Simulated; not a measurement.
# Fe2Cs2S4, r2SCAN: a self-consistent calculation at fixed positions

Program: an electronic-structure code (development build), plane waves with its own PAW datasets. The cell is a known structure type with other elements put in, at an estimated volume. It was generated, and needn't be a real material.

## Input

Lengths are in Å, energies in eV and positions fractional. Keys for the starting density, mixing and convergence are left out.

```yaml
crystal:
  lattice:
    - [3.633739, 5.899245, 0.0]
    - [3.633739, -5.899245, 0.0]
    - [2.04982, 0.0, -5.073481]
  atoms:
    - { symbol: Fe, position: [0.0, 0.0, 0.75] }
    - { symbol: Fe, position: [0.0, 0.0, 0.25] }
    - { symbol: Cs, position: [0.355, 0.645, 0.75] }
    - { symbol: Cs, position: [0.645, 0.355, 0.25] }
    - { symbol: S, position: [0.312, 0.106, 0.9] }
    - { symbol: S, position: [0.894, 0.688, 0.6] }
    - { symbol: S, position: [0.688, 0.894, 0.1] }
    - { symbol: S, position: [0.106, 0.312, 0.4] }
kpoints:
  mp_grid: { grid: [3, 3, 4], shift: [0.5, 0.5, 0.0] }
magnetization:
  spin_polarized: false
scf:
  occupations: { method: fermi_dirac }
  lower_state_search: "off"
hamiltonian:
  pseudopotentials: { kind: paw }
  xc: r2scan
basis:
  ecutwfc: 500
```

## Result

- Free energy: -23971.4355 eV per cell, -2996.4294 eV per atom (its zero depends on the PAW datasets)
- Energy extrapolated to zero smearing: -23971.2704 eV per cell
- Valence electrons: 74
- k-points at the start of the run: 14
- Spin: not polarised

Electrons near each atom are the smooth valence density's integral over a sphere (radii in Å: Fe 1.40, Cs 1.40, S 1.32). The spheres may overlap, only waves up to 11 Å⁻¹ are summed, and the values aren't ionic charges.

| Atom | Electrons |
|---|---|
| Fe 1 | 15.73 |
| Fe 2 | 15.73 |
| Cs 3 | 6.70 |
| Cs 4 | 6.70 |
| S 5 | 5.28 |
| S 6 | 5.28 |
| S 7 | 5.28 |
| S 8 | 5.28 |

Long-wave Fourier components of the smooth valence density, as the integral over the cell of the density times exp(-iG·r), in electrons:

| h k l | d, Å | Re | Im |
|---|---|---|---|
| 1 -1 0 | 5.899 | 31.0 | 0.00 |
| 0 1 0 | 5.851 | 24.9 | 0.00 |
| 1 0 0 | 5.851 | 24.9 | 0.00 |
| 0 1 1 | 4.655 | -2.01 | 0.00 |
| 1 0 1 | 4.655 | 2.01 | 0.00 |
| 1 -1 1 | 3.847 | -0.34 | 0.00 |
| 1 -1 -1 | 3.847 | 0.34 | 0.00 |
| 1 -2 0 | 3.397 | 29.8 | 0.00 |
| 2 -1 0 | 3.397 | 29.8 | 0.00 |
| 1 1 0 | 3.369 | 20.7 | 0.00 |
| 0 1 -1 | 3.334 | 12.7 | 0.00 |
| 1 0 -1 | 3.334 | -12.7 | 0.00 |
| 1 -2 -1 | 3.107 | 3.98 | 0.00 |
| 2 -1 1 | 3.107 | -3.98 | 0.00 |

This state isn't known to be the ground state. Spin polarisation was switched off, and a magnetic state may lie much lower.
